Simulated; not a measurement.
# Ba2Mg8Ge6, PBEsol: a self-consistent calculation at fixed positions

Program: an electronic-structure code (development build), plane waves with its own PAW datasets. The cell is a slab in vacuum. It was generated, and needn't be a real material.

## Input

Lengths are in Å, energies in eV and positions fractional. Keys for the starting density, mixing and convergence are left out.

```yaml
crystal:
  lattice:
    - [4.599983, 0.0, 0.0]
    - [-0.070401, -8.783877, 0.0]
    - [0.0, 0.0, 19.941872]
  atoms:
    - { symbol: Ba, position: [0.019419, 0.030708, 0.164293] }
    - { symbol: Ba, position: [0.015532, 0.030817, 0.397861] }
    - { symbol: Mg, position: [0.026831, 0.331946, 0.05068] }
    - { symbol: Mg, position: [0.030874, 0.332455, 0.289886] }
    - { symbol: Mg, position: [0.505648, 0.337823, 0.175112] }
    - { symbol: Mg, position: [0.499446, 0.373622, 0.409021] }
    - { symbol: Mg, position: [0.00909, 0.689559, 0.05554] }
    - { symbol: Mg, position: [0.024397, 0.693513, 0.291271] }
    - { symbol: Mg, position: [0.5405, 0.70228, 0.172053] }
    - { symbol: Mg, position: [0.514057, 0.73367, 0.409612] }
    - { symbol: Ge, position: [0.98455, 0.493428, 0.181889] }
    - { symbol: Ge, position: [0.993723, 0.552749, 0.394467] }
    - { symbol: Ge, position: [0.549796, 0.161727, 0.059173] }
    - { symbol: Ge, position: [0.536448, 0.166467, 0.280605] }
    - { symbol: Ge, position: [0.501456, 0.876324, 0.06128] }
    - { symbol: Ge, position: [0.529089, 0.875419, 0.279495] }
kpoints:
  mp_grid: { grid: [4, 2, 1], shift: [0.0, 0.0, 0.0] }
magnetization:
  spin_polarized: false
scf:
  occupations: { method: gaussian, width: 0.0159 }
  lower_state_search: "off"
hamiltonian:
  pseudopotentials: { kind: paw }
  xc: pbesol
basis:
  ecutwfc: 420
```

## Result

- Free energy: -52543.5683 eV per cell, -3283.9730 eV per atom (its zero depends on the PAW datasets)
- Energy extrapolated to zero smearing: -52543.5678 eV per cell
- Valence electrons: 184
- k-points at the start of the run: 6
- Spin: not polarised

Electrons near each atom are the smooth valence density's integral over a sphere (radii in Å: Ba 1.40, Mg 1.40, Ge 1.40). The spheres may overlap, only waves up to 11 Å⁻¹ are summed, and the values aren't ionic charges.

| Atom | Electrons |
|---|---|
| Ba 1 | 7.40 |
| Ba 2 | 7.36 |
| Mg 3 | 8.82 |
| Mg 4 | 9.03 |
| Mg 5 | 9.07 |
| Mg 6 | 8.80 |
| Mg 7 | 8.77 |
| Mg 8 | 9.04 |
| Mg 9 | 8.97 |
| Mg 10 | 8.86 |
| Ge 11 | 13.00 |
| Ge 12 | 12.94 |
| Ge 13 | 12.88 |
| Ge 14 | 12.99 |
| Ge 15 | 12.86 |
| Ge 16 | 12.96 |

Long-wave Fourier components of the smooth valence density, as the integral over the cell of the density times exp(-iG·r), in electrons:

| h k l | d, Å | Re | Im |
|---|---|---|---|
| 0 0 1 | 19.942 | 18.8 | -127 |
| 0 0 2 | 9.971 | -17.5 | -5.71 |
| 0 1 0 | 8.784 | -7.80 | 1.25 |
| 0 1 1 | 8.039 | 11.9 | 0.98 |
| 0 1 -1 | 8.039 | 11.3 | -13.2 |
| 0 0 3 | 6.647 | 19.4 | -35.0 |
| 0 1 2 | 6.591 | -2.80 | -3.74 |
| 0 1 -2 | 6.591 | 8.53 | 8.69 |
| 0 1 3 | 5.301 | 20.0 | 6.42 |
| 0 1 -3 | 5.301 | 8.25 | -6.17 |
| 0 0 4 | 4.986 | -6.75 | -16.2 |
| 1 0 0 | 4.600 | -10.8 | 7.24 |
| 1 0 1 | 4.482 | 0.20 | 8.98 |
| 1 0 -1 | 4.482 | -10.9 | -4.49 |

This state isn't known to be the ground state.
